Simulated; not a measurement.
# SrCd2Sb2In, PBE: a self-consistent calculation at fixed positions

Program: an electronic-structure code (development build), plane waves with its own PAW datasets. The cell is a crystal's, with a point defect. It was generated, and needn't be a real material.

## Input

Lengths are in Å, energies in eV and positions fractional. Keys for the starting density, mixing and convergence are left out.

```yaml
crystal:
  lattice:
    - [2.407756, 4.26881, 0.088679]
    - [-2.610497, 4.385863, 0.070123]
    - [0.030822, 0.152294, 8.54025]
  atoms:
    - { symbol: Sr, position: [0.032459, 0.985421, 0.005502] }
    - { symbol: Cd, position: [0.290657, 0.358171, 0.606711] }
    - { symbol: Cd, position: [0.677663, 0.672409, 0.373191] }
    - { symbol: Sb, position: [0.303586, 0.361355, 0.263434] }
    - { symbol: Sb, position: [0.665122, 0.676838, 0.738414] }
    - { symbol: In, position: [0.946305, 0.966109, 0.538897] }
kpoints:
  mp_grid: { grid: [4, 4, 2], shift: [0.0, 0.5, 0.0] }
magnetization:
  spin_polarized: false
scf:
  occupations: { method: fermi_dirac }
  lower_state_search: "off"
hamiltonian:
  pseudopotentials: { kind: paw }
  xc: pbe
basis:
  ecutwfc: 420
```

## Result

- Free energy: -38620.6611 eV per cell, -6436.7768 eV per atom (its zero depends on the PAW datasets)
- Energy extrapolated to zero smearing: -38620.6126 eV per cell
- Valence electrons: 93
- k-points at the start of the run: 16
- Spin: not polarised

Electrons near each atom are the smooth valence density's integral over a sphere (radii in Å: Sr 1.40, Cd 1.40, Sb 1.40, In 1.40). The spheres may overlap, only waves up to 11 Å⁻¹ are summed, and the values aren't ionic charges.

| Atom | Electrons |
|---|---|
| Sr 1 | 7.93 |
| Cd 2 | 18.80 |
| Cd 3 | 18.72 |
| Sb 4 | 13.11 |
| Sb 5 | 13.10 |
| In 6 | 11.51 |

Long-wave Fourier components of the smooth valence density, as its integral over the cell times exp(-iG·r), in electrons:

| h k l | d, Å | Re | Im |
|---|---|---|---|
| 0 0 1 | 8.536 | -33.1 | 0.83 |
| 0 1 0 | 4.428 | -14.4 | 5.90 |
| 1 1 0 | 4.322 | -16.5 | 4.54 |
| 0 0 2 | 4.268 | -4.19 | -4.27 |
| 1 0 0 | 4.251 | -5.35 | -0.18 |
| 0 1 1 | 3.949 | 9.97 | 1.80 |
| 1 1 1 | 3.913 | 13.0 | -4.35 |
| 0 1 -1 | 3.913 | 11.7 | -4.68 |
| 1 0 1 | 3.844 | 5.17 | 0.48 |
| 1 1 -1 | 3.800 | 12.4 | -8.40 |
| 1 0 -1 | 3.768 | 6.40 | -4.25 |
| 1 1 2 | 3.094 | 39.7 | 1.99 |
| 0 1 2 | 3.090 | -0.01 | -4.30 |
| 0 1 -2 | 3.056 | 38.3 | 0.21 |

This state isn't known to be the ground state.
